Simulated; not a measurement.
# MgMnF5, RPBE with spin-orbit coupling: a self-consistent calculation at fixed positions

Program: an electronic-structure code (development build), plane waves with its own PAW datasets. The cell is a known structure type with other elements put in, at an estimated volume. It was generated, and needn't be a real material.

## Input

Lengths are in Å, energies in eV and positions fractional. Keys for the starting density, mixing and convergence are left out.

```yaml
crystal:
  lattice:
    - [0.0, 0.0, 3.52418012]
    - [3.61469673, -3.0452383, 1.76209006]
    - [3.61469673, 3.0452383, -1.76209006]
  atoms:
    - { symbol: Mg, position: [0.0, 0.0, 0.0] }
    - { symbol: Mn, position: [0.0, 0.5, 0.5], spin: 4.5, spin_axis: [0.7166, 0.6037, -0.34933] }
    - { symbol: F, position: [0.0, 0.74, 0.74] }
    - { symbol: F, position: [0.0, 0.26, 0.26] }
    - { symbol: F, position: [0.5, 0.5, 0.5] }
    - { symbol: F, position: [0.71, 0.79, 0.21] }
    - { symbol: F, position: [0.29, 0.21, 0.79] }
kpoints:
  mp_grid: { grid: [6, 4, 4], shift: [0.5, 0.0, 0.0] }
magnetization:
  noncollinear: true
  spin_orbit: true
scf:
  occupations: { method: fermi_dirac, width: 0.024 }
hamiltonian:
  pseudopotentials: { kind: paw_fr }
  xc: rpbe
basis:
  ecutwfc: 420
```

## Result

- Free energy: -9886.1843 eV per cell, -1412.3120 eV per atom (its zero depends on the PAW datasets)
- Energy extrapolated to zero smearing: -9886.1832 eV per cell
- Valence electrons: 60
- k-points at the start of the run: 48
- Spin: spinor wavefunctions
- Total spin moment of the cell: about (0.0, 0.0, -2.7) μB

Electrons near each atom are the smooth valence density's integral over a sphere (radii in Å: Mg 1.40, Mn 1.40, F 0.96). The spheres may overlap, only waves up to 11 Å⁻¹ are summed, and the values aren't ionic charges. The spin moments are the program's own, under a smooth weight round each atom that overlaps its neighbours', so an atom can show some of a neighbour's spin and they needn't add up to the total.

| Atom | Electrons | Spin moment (x, y, z), μB |
|---|---|---|
| Mg 1 | 9.55 | 0.00, 0.00, -0.01 |
| Mn 2 | 17.71 | 0.00, 0.00, -2.29 |
| F 3 | 6.85 | 0.00, 0.00, -0.30 |
| F 4 | 6.85 | 0.00, 0.00, -0.30 |
| F 5 | 6.90 | 0.00, 0.00, -0.49 |
| F 6 | 6.83 | 0.00, 0.00, -0.21 |
| F 7 | 6.83 | 0.00, 0.00, -0.21 |

Long-wave Fourier components of the smooth valence density, as its integral over the cell times exp(-iG·r), in electrons:

| h k l | d, Å | Re | Im |
|---|---|---|---|
| 0 0 1 | 4.658 | -8.21 | 0.00 |
| 0 1 0 | 4.658 | -8.21 | 0.00 |
| 0 1 1 | 3.615 | 24.8 | 0.00 |
| 1 0 -1 | 3.168 | -9.75 | 0.00 |
| 1 1 0 | 3.168 | -9.75 | 0.00 |
| 1 0 0 | 3.050 | 20.2 | 0.00 |
| 1 1 -1 | 3.050 | 20.2 | 0.00 |
| 0 1 -1 | 3.045 | 24.4 | 0.00 |
| 1 1 1 | 2.331 | -1.25 | 0.00 |
| 1 2 0 | 2.331 | -1.25 | 0.00 |
| 1 0 -2 | 2.331 | -1.25 | 0.00 |
| 1 -1 -1 | 2.331 | -1.25 | 0.00 |
| 0 0 2 | 2.329 | 2.24 | 0.00 |
| 0 2 0 | 2.329 | 2.24 | 0.00 |

This state isn't known to be the ground state.
